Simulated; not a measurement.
# Ba2YCl6Pb, r2SCAN: a self-consistent calculation at fixed positions

Program: an electronic-structure code (development build), plane waves with its own PAW datasets. The cell is a known structure type with other elements put in, at an estimated volume, with no exact symmetry. It was generated, and needn't be a real material.

## Input

Lengths are in Å, energies in eV and positions fractional. Keys for the starting density, mixing and convergence are left out.

```yaml
crystal:
  lattice:
    - [-0.00563401, 4.9686352, 4.98703466]
    - [4.98711044, -0.01333228, 4.99473293]
    - [4.97218071, 4.96140171, 0.00159846]
  atoms:
    - { symbol: Ba, position: [0.229836, 0.25491, 0.256097] }
    - { symbol: Ba, position: [0.760039, 0.750883, 0.765768] }
    - { symbol: "Y", position: [0.50064, 0.519859, 0.468187] }
    - { symbol: Cl, position: [0.757636, 0.263942, 0.245575] }
    - { symbol: Cl, position: [0.246968, 0.743149, 0.246889] }
    - { symbol: Cl, position: [0.24896, 0.740018, 0.765832] }
    - { symbol: Cl, position: [0.758278, 0.240001, 0.744352] }
    - { symbol: Cl, position: [0.275001, 0.252297, 0.731599] }
    - { symbol: Cl, position: [0.752491, 0.775729, 0.236328] }
    - { symbol: Pb, position: [0.014377, 0.026499, 0.959882] }
kpoints:
  mp_grid: { grid: [3, 3, 3], shift: [0.0, 0.5, 0.5] }
magnetization:
  spin_polarized: false
scf:
  occupations: { method: fermi_dirac }
  lower_state_search: "off"
hamiltonian:
  pseudopotentials: { kind: paw }
  xc: r2scan
basis:
  ecutwfc: 500
```

## Result

- Free energy: -34223.3579 eV per cell, -3422.3358 eV per atom (its zero depends on the PAW datasets)
- Energy extrapolated to zero smearing: -34223.2077 eV per cell
- Valence electrons: 87
- k-points at the start of the run: 14
- Spin: not polarised

Electrons near each atom are the smooth valence density's integral over a sphere (radii in Å: Ba 1.40, Y 1.40, Cl 1.28, Pb 1.40). The spheres may overlap, only waves up to 11 Å⁻¹ are summed, and the values aren't ionic charges.

| Atom | Electrons |
|---|---|
| Ba 1 | 7.37 |
| Ba 2 | 7.37 |
| Y 3 | 9.41 |
| Cl 4 | 6.41 |
| Cl 5 | 6.42 |
| Cl 6 | 6.40 |
| Cl 7 | 6.42 |
| Cl 8 | 6.42 |
| Cl 9 | 6.37 |
| Pb 10 | 12.40 |

Long-wave Fourier components of the smooth valence density, as its integral over the cell times exp(-iG·r), in electrons:

| h k l | d, Å | Re | Im |
|---|---|---|---|
| 0 1 0 | 5.766 | 2.55 | -0.86 |
| 1 0 0 | 5.754 | 3.95 | -0.89 |
| 1 1 1 | 5.745 | 1.10 | -0.60 |
| 0 0 1 | 5.743 | 3.46 | 0.99 |
| 1 1 0 | 4.990 | 16.8 | -2.00 |
| 0 1 1 | 4.982 | 17.0 | 4.20 |
| 1 0 1 | 4.972 | 16.9 | 3.19 |
| 1 2 1 | 3.529 | 15.2 | 0.61 |
| 1 -1 0 | 3.527 | 15.0 | 2.57 |
| 0 1 -1 | 3.524 | 14.1 | -3.49 |
| 1 0 -1 | 3.522 | 14.6 | -2.20 |
| 2 1 1 | 3.520 | 15.0 | -0.42 |
| 1 1 2 | 3.512 | 14.5 | 3.05 |
| 1 2 0 | 3.011 | -0.70 | -1.59 |

This state isn't known to be the ground state.
